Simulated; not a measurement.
# Sb4Th2, a composed functional: a self-consistent calculation at fixed positions

Program: an electronic-structure code (development build), plane waves with its own PAW datasets. The cell matches entry 2310577 of the Crystallography Open Database, at 1.010 times its volume per atom.

## Input

Lengths are in Å, energies in eV and positions fractional. Keys for the starting density, mixing and convergence are left out.

```yaml
crystal:
  lattice:
    - [4.368188, 0.0, 0.0]
    - [0.0, 4.368188, 0.0]
    - [0.0, 0.0, 9.204001]
  atoms:
    - { symbol: Sb, position: [0.0, 0.0, 0.0] }
    - { symbol: Sb, position: [0.5, 0.5, 0.0] }
    - { symbol: Th, position: [0.0, 0.5, 0.275] }
    - { symbol: Th, position: [0.5, 0.0, 0.725] }
    - { symbol: Sb, position: [0.0, 0.5, 0.637] }
    - { symbol: Sb, position: [0.5, 0.0, 0.363] }
kpoints:
  mp_grid: { grid: [3, 3, 1], shift: [0, 0, 0] }
magnetization:
  spin_polarized: false
scf:
  occupations: { method: fermi_dirac }
hamiltonian:
  pseudopotentials: { kind: paw }
  xc:
    exchange: pbe
    correlation: pbe
    exx: { coeff: 0.474, omega: 0.297 }
basis:
  ecutwfc: 420
```

## Result

The hybrid ran on the mesh above. Its free energy and density were then corrected to a 4×4×2 mesh, by adding the change that a PBE run showed between the two meshes.

- Free energy: -52452.6589 eV per cell, -8742.1098 eV per atom (its zero depends on the PAW datasets)
- Valence electrons: 84
- k-points at the start of the run: 3
- Spin: not polarised

Electrons near each atom are the smooth valence density's integral over a sphere (radii in Å: Sb 1.40, Th 1.40). The spheres may overlap, only waves up to 11 Å⁻¹ are summed, and the values aren't ionic charges.

| Atom | Electrons |
|---|---|
| Sb 1 | 13.14 |
| Sb 2 | 13.14 |
| Th 3 | 8.40 |
| Th 4 | 8.40 |
| Sb 5 | 13.27 |
| Sb 6 | 13.27 |

Long-wave Fourier components of the smooth valence density, as its integral over the cell times exp(-iG·r), in electrons:

| h k l | d, Å | Re | Im |
|---|---|---|---|
| 0 0 1 | 9.204 | 6.40 | 0.00 |
| 0 0 2 | 4.602 | 6.37 | 0.00 |
| 0 1 1 | 3.946 | 0.00 | -4.96 |
| 0 1 -1 | 3.946 | 0.00 | 4.96 |
| 1 0 1 | 3.946 | 0.00 | 4.96 |
| 1 0 -1 | 3.946 | 0.00 | -4.96 |
| 0 1 2 | 3.168 | 0.00 | 16.0 |
| 0 1 -2 | 3.168 | 0.00 | -16.0 |
| 1 0 2 | 3.168 | 0.00 | -16.0 |
| 1 0 -2 | 3.168 | 0.00 | 16.0 |
| 1 1 0 | 3.089 | -7.76 | 0.00 |
| 1 -1 0 | 3.089 | -7.76 | 0.00 |
| 0 0 3 | 3.068 | 36.7 | 0.00 |
| 1 1 1 | 2.928 | 29.8 | 0.00 |

This state isn't known to be the ground state.
